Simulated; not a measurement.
# Ca5Au5In5, r2SCAN: a self-consistent calculation at fixed positions

Program: an electronic-structure code (development build), plane waves with its own PAW datasets. The cell is a slab in vacuum. It was generated, and needn't be a real material.

## Input

Lengths are in Å, energies in eV and positions fractional. Keys for the starting density, mixing and convergence are left out.

```yaml
crystal:
  lattice:
    - [4.703767, 0.0, 0.0]
    - [-2.364907, -4.064046, 0.0]
    - [0.0, 0.0, 35.29159581]
  atoms:
    - { symbol: Ca, position: [0.689717, 0.262391, 0.31637889] }
    - { symbol: Ca, position: [0.346319, 0.623854, 0.43245838] }
    - { symbol: Ca, position: [0.103206, 0.985884, 0.53233011] }
    - { symbol: Ca, position: [0.718542, 0.325626, 0.6462225] }
    - { symbol: Ca, position: [0.381651, 0.643191, 0.75914946] }
    - { symbol: Au, position: [0.697689, 0.269009, 0.24085054] }
    - { symbol: Au, position: [0.398777, 0.611629, 0.34699286] }
    - { symbol: Au, position: [0.067738, 0.993103, 0.45637469] }
    - { symbol: Au, position: [0.703848, 0.289194, 0.56386954] }
    - { symbol: Au, position: [0.410683, 0.641065, 0.67237214] }
    - { symbol: In, position: [0.382891, 0.609206, 0.26556928] }
    - { symbol: In, position: [0.054984, 0.962413, 0.37616573] }
    - { symbol: In, position: [0.714137, 0.256894, 0.48435567] }
    - { symbol: In, position: [0.395967, 0.630941, 0.59848314] }
    - { symbol: In, position: [0.019938, 0.945286, 0.69965412] }
kpoints:
  mp_grid: { grid: [5, 5, 1], shift: [0.0, 0.0, 0.0] }
magnetization:
  spin_polarized: false
scf:
  occupations: { method: fermi_dirac }
  lower_state_search: "off"
hamiltonian:
  pseudopotentials: { kind: paw }
  xc: r2scan
efield:
  axis: 3
  dipole_correction: true
basis:
  ecutwfc: 500
```

## Result

- Free energy: -102990.7525 eV per cell, -6866.0502 eV per atom (its zero depends on the PAW datasets)
- Energy extrapolated to zero smearing: -102990.5850 eV per cell
- Valence electrons: 210
- k-points at the start of the run: 13
- Spin: not polarised

Electrons near each atom are the smooth valence density's integral over a sphere (radii in Å: Ca 1.40, Au 1.40, In 1.40). The spheres may overlap, only waves up to 11 Å⁻¹ are summed, and the values aren't ionic charges.

| Atom | Electrons |
|---|---|
| Ca 1 | 8.57 |
| Ca 2 | 8.57 |
| Ca 3 | 8.59 |
| Ca 4 | 8.58 |
| Ca 5 | 8.27 |
| Au 6 | 17.84 |
| Au 7 | 17.98 |
| Au 8 | 18.09 |
| Au 9 | 17.97 |
| Au 10 | 18.07 |
| In 11 | 11.42 |
| In 12 | 11.48 |
| In 13 | 11.59 |
| In 14 | 11.53 |
| In 15 | 11.50 |

Long-wave Fourier components of the smooth valence density, as the integral over the cell of the density times exp(-iG·r), in electrons:

| h k l | d, Å | Re | Im |
|---|---|---|---|
| 0 0 1 | 35.292 | -120 | -12.2 |
| 0 0 2 | 17.646 | -15.9 | -3.31 |
| 0 0 3 | 11.764 | 33.4 | 12.7 |
| 0 0 4 | 8.823 | 14.3 | 7.62 |
| 0 0 5 | 7.058 | -15.5 | -17.2 |
| 0 0 6 | 5.882 | -3.90 | -5.08 |
| 0 0 7 | 5.042 | -2.91 | 11.8 |
| 0 0 8 | 4.411 | -5.26 | 22.1 |
| 1 -1 0 | 4.077 | -6.03 | 16.4 |
| 1 0 0 | 4.066 | -25.1 | -3.17 |
| 0 1 0 | 4.064 | -12.9 | -0.71 |
| 1 -1 1 | 4.050 | -7.29 | 7.89 |
| 1 -1 -1 | 4.050 | 1.98 | -8.90 |
| 1 0 1 | 4.039 | 9.51 | 6.06 |

This state isn't known to be the ground state.
